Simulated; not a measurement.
# Ga12N, BLYP: a self-consistent calculation at fixed positions

Program: an electronic-structure code (development build), plane waves with its own PAW datasets. The system is an isolated atom, molecule or cluster in a periodic box.

## Input

Lengths are in Å, energies in eV and positions fractional. Keys for the starting density, mixing and convergence are left out.

```yaml
crystal:
  lattice:
    - [13.945189, 0.0, 0.0]
    - [0.0, 13.747234, 0.0]
    - [0.0, 0.0, 13.422535]
  atoms:
    - { symbol: Ga, position: [0.357544766, 0.407738322, 0.599197246] }
    - { symbol: Ga, position: [0.405342922, 0.590626496, 0.651334922] }
    - { symbol: Ga, position: [0.553023387, 0.3530337, 0.621967881] }
    - { symbol: Ga, position: [0.588367921, 0.537521085, 0.67421744] }
    - { symbol: Ga, position: [0.313572496, 0.554413494, 0.483037198] }
    - { symbol: Ga, position: [0.462237268, 0.318087834, 0.448133044] }
    - { symbol: Ga, position: [0.41150126, 0.463719614, 0.32578256] }
    - { symbol: Ga, position: [0.545645043, 0.681912166, 0.555745208] }
    - { symbol: Ga, position: [0.459240754, 0.650227831, 0.374948348] }
    - { symbol: Ga, position: [0.686427504, 0.452664648, 0.528179241] }
    - { symbol: Ga, position: [0.601227072, 0.409754929, 0.349019301] }
    - { symbol: Ga, position: [0.635086338, 0.588210617, 0.401114861] }
    - { symbol: "N", position: [0.496236215, 0.494179696, 0.495360139] }
kpoints:
  mp_grid: { grid: [1, 1, 1], shift: [0.0, 0.0, 0.0] }
magnetization:
  spin_polarized: true
scf:
  occupations: { method: fermi_dirac }
hamiltonian:
  pseudopotentials: { kind: paw }
  xc: blyp
basis:
  ecutwfc: 420
```

## Result

- Free energy: -45894.0612 eV per cell, -3530.3124 eV per atom (its zero depends on the PAW datasets)
- Energy extrapolated to zero smearing: -45893.9700 eV per cell
- Valence electrons: 161
- k-points at the start of the run: 1
- Spin: collinear, with every site's spin moment under 0.01 μB

Electrons near each atom are the smooth valence density's integral over a sphere (radii in Å: Ga 1.40, N 1.02). The spheres may overlap, only waves up to 11 Å⁻¹ are summed, and the values aren't ionic charges.

| Atom | Electrons |
|---|---|
| Ga 1 | 11.78 |
| Ga 2 | 11.85 |
| Ga 3 | 11.80 |
| Ga 4 | 11.86 |
| Ga 5 | 11.79 |
| Ga 6 | 11.81 |
| Ga 7 | 11.77 |
| Ga 8 | 11.82 |
| Ga 9 | 11.78 |
| Ga 10 | 11.86 |
| Ga 11 | 11.82 |
| Ga 12 | 11.88 |
| N 13 | 4.48 |

Long-wave Fourier components of the smooth valence density, as its integral over the cell times exp(-iG·r), in electrons:

| h k l | d, Å | Re | Im |
|---|---|---|---|
| 1 0 0 | 13.945 | -122 | 1.46 |
| 0 1 0 | 13.747 | -122 | 0.35 |
| 0 0 1 | 13.422 | -119 | 0.89 |
| 1 1 0 | 9.790 | 90.9 | -1.62 |
| 1 -1 0 | 9.790 | 87.8 | -0.49 |
| 1 0 1 | 9.671 | 89.1 | -1.05 |
| 1 0 -1 | 9.671 | 87.8 | -0.89 |
| 0 1 1 | 9.604 | 88.1 | -0.85 |
| 0 1 -1 | 9.604 | 89.3 | 0.67 |
| 1 1 1 | 7.910 | -62.2 | 0.87 |
| 1 1 -1 | 7.910 | -63.6 | 0.75 |
| 1 -1 1 | 7.910 | -64.2 | 0.74 |
| 1 -1 -1 | 7.910 | -59.5 | 0.37 |
| 2 0 0 | 6.973 | 42.9 | -2.84 |

This state isn't known to be the ground state.
